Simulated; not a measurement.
# CmO2, r2SCAN +U with spin-orbit coupling: a self-consistent calculation at fixed positions

Program: an electronic-structure code (development build), plane waves with its own PAW datasets. The cell is strained, with displaced atoms. It was generated, and needn't be a real material.

## Input

Lengths are in Å, energies in eV and positions fractional. Keys for the starting density, mixing and convergence are left out.

```yaml
crystal:
  lattice:
    - [0.037923, 2.621456, 2.636761]
    - [2.679519, -0.020722, 2.695405]
    - [2.647131, 2.647713, 0.011665]
  atoms:
    - { symbol: Cm, position: [0.010595, 0.982857, 0.986717] }
    - { symbol: O, position: [0.233907, 0.291671, 0.254696] }
    - { symbol: O, position: [0.761342, 0.743381, 0.767536] }
kpoints:
  mp_grid: { grid: [6, 6, 6], shift: [0.0, 0.5, 0.5] }
magnetization:
  noncollinear: true
  spin_orbit: true
scf:
  occupations: { method: fermi_dirac, width: 0.0468 }
hamiltonian:
  pseudopotentials: { kind: paw_fr }
  xc: r2scan
  hubbard:
    projectors: all-electron-ortho-atomic
    sites: [{ species: Cm, l: f, u: 8.39, j: 0.82 }]
    double_counting: amf
basis:
  ecutwfc: 500
```

## Result

- Free energy: -17326.0278 eV per cell, -5775.3426 eV per atom (its zero depends on the PAW datasets)
- Energy extrapolated to zero smearing: -17326.0278 eV per cell
- Valence electrons: 30
- k-points at the start of the run: 108
- Spin: spinor wavefunctions, with every site's spin moment under 0.01 μB

Electrons near each atom are the smooth valence density's integral over a sphere (radii in Å: Cm 1.40, O 0.95). The spheres may overlap, only waves up to 11 Å⁻¹ are summed, and the values aren't ionic charges.

| Atom | Electrons |
|---|---|
| Cm 1 | 15.35 |
| O 2 | 5.84 |
| O 3 | 5.84 |

Eigenvalues of the Hubbard occupation matrices (spin and orbital together):

- Cm 1 5f: 0.03 0.03 0.04 0.04 0.04 0.04 0.10 0.10 1.00 1.00 1.00 1.00 1.00 1.00

Long-wave Fourier components of the smooth valence density, as the integral over the cell of the density times exp(-iG·r), in electrons:

| h k l | d, Å | Re | Im |
|---|---|---|---|
| 0 1 0 | 3.103 | 8.24 | 1.18 |
| 1 1 1 | 3.071 | 9.75 | 1.13 |
| 0 0 1 | 3.053 | 9.88 | 0.76 |
| 1 0 0 | 3.013 | 10.2 | -0.61 |
| 1 1 0 | 2.659 | -0.23 | 1.14 |
| 1 0 1 | 2.645 | -0.22 | 0.60 |
| 0 1 1 | 2.644 | -0.25 | 3.05 |
| 1 2 1 | 1.900 | 10.1 | -0.44 |
| 0 1 -1 | 1.892 | 10.3 | -0.11 |
| 1 1 2 | 1.872 | 9.95 | -0.35 |
| 1 -1 0 | 1.867 | 9.89 | -0.12 |
| 2 1 1 | 1.859 | 9.99 | -0.56 |
| 1 0 -1 | 1.850 | 9.91 | -0.21 |
| 1 2 0 | 1.621 | 4.14 | 0.28 |

A later search on this cell and these settings reached a state 352 meV per atom lower, so the state above isn't the ground state. An open f shell has many self-consistent states, and a run often ends in a higher one.
